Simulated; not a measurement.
# Ba2CaMoO6, a composed functional: a self-consistent calculation at fixed positions

Program: an electronic-structure code (development build), plane waves with its own PAW datasets. The cell is strained, with displaced atoms. It was generated, and needn't be a real material.

## Input

Lengths are in Å, energies in eV and positions fractional. Keys for the starting density, mixing and convergence are left out.

```yaml
crystal:
  lattice:
    - [0.058717, 4.367416, 4.47758]
    - [4.093414, 0.182276, 4.354021]
    - [4.312466, 4.462909, -0.036776]
  atoms:
    - { symbol: Ba, position: [0.239385, 0.286853, 0.243594] }
    - { symbol: Ba, position: [0.732025, 0.754715, 0.725375] }
    - { symbol: Ca, position: [0.979171, 0.029638, 0.016804] }
    - { symbol: Mo, position: [0.531466, 0.504284, 0.465185] }
    - { symbol: O, position: [0.733105, 0.29136, 0.259061] }
    - { symbol: O, position: [0.275694, 0.7333, 0.246849] }
    - { symbol: O, position: [0.293716, 0.73972, 0.709463] }
    - { symbol: O, position: [0.717142, 0.254714, 0.742855] }
    - { symbol: O, position: [0.245165, 0.312419, 0.735721] }
    - { symbol: O, position: [0.717663, 0.714284, 0.259913] }
kpoints:
  mp_grid: { grid: [4, 4, 4], shift: [0.0, 0.0, 0.5] }
magnetization:
  spin_polarized: false
scf:
  occupations: { method: fermi_dirac, width: 0.0136 }
  lower_state_search: "off"
hamiltonian:
  pseudopotentials: { kind: paw }
  xc: { exchange: b88, correlation: pbe }
basis:
  ecutwfc: 420
```

## Result

- Free energy: -22161.4058 eV per cell, -2216.1406 eV per atom (its zero depends on the PAW datasets)
- Energy extrapolated to zero smearing: -22161.4058 eV per cell
- Valence electrons: 80
- k-points at the start of the run: 32
- Spin: not polarised

Electrons near each atom are the smooth valence density's integral over a sphere (radii in Å: Ba 1.40, Ca 1.40, Mo 1.40, O 0.95). The spheres may overlap, only waves up to 11 Å⁻¹ are summed, and the values aren't ionic charges.

| Atom | Electrons |
|---|---|
| Ba 1 | 7.33 |
| Ba 2 | 7.34 |
| Ca 3 | 8.71 |
| Mo 4 | 13.85 |
| O 5 | 5.85 |
| O 6 | 5.64 |
| O 7 | 5.63 |
| O 8 | 5.63 |
| O 9 | 5.59 |
| O 10 | 5.79 |

Long-wave Fourier components of the smooth valence density, as its integral over the cell times exp(-iG·r), in electrons:

| h k l | d, Å | Re | Im |
|---|---|---|---|
| 0 0 1 | 5.112 | -6.26 | -3.13 |
| 1 1 1 | 5.051 | -7.07 | -1.27 |
| 1 0 0 | 4.951 | -8.14 | 2.79 |
| 0 1 0 | 4.767 | -10.0 | -0.54 |
| 1 1 0 | 4.431 | 17.0 | -3.83 |
| 1 0 1 | 4.316 | 16.8 | -0.74 |
| 0 1 1 | 4.165 | 16.4 | 0.16 |
| 2 1 1 | 3.126 | 12.4 | -4.71 |
| 1 1 2 | 3.101 | 11.0 | 0.44 |
| 1 0 -1 | 3.094 | 11.4 | -1.26 |
| 0 1 -1 | 3.059 | 11.4 | -4.98 |
| 1 2 1 | 2.978 | 12.3 | 0.39 |
| 1 -1 0 | 2.903 | 10.2 | 3.66 |
| 1 1 -1 | 2.680 | 2.01 | 3.81 |

This state isn't known to be the ground state.
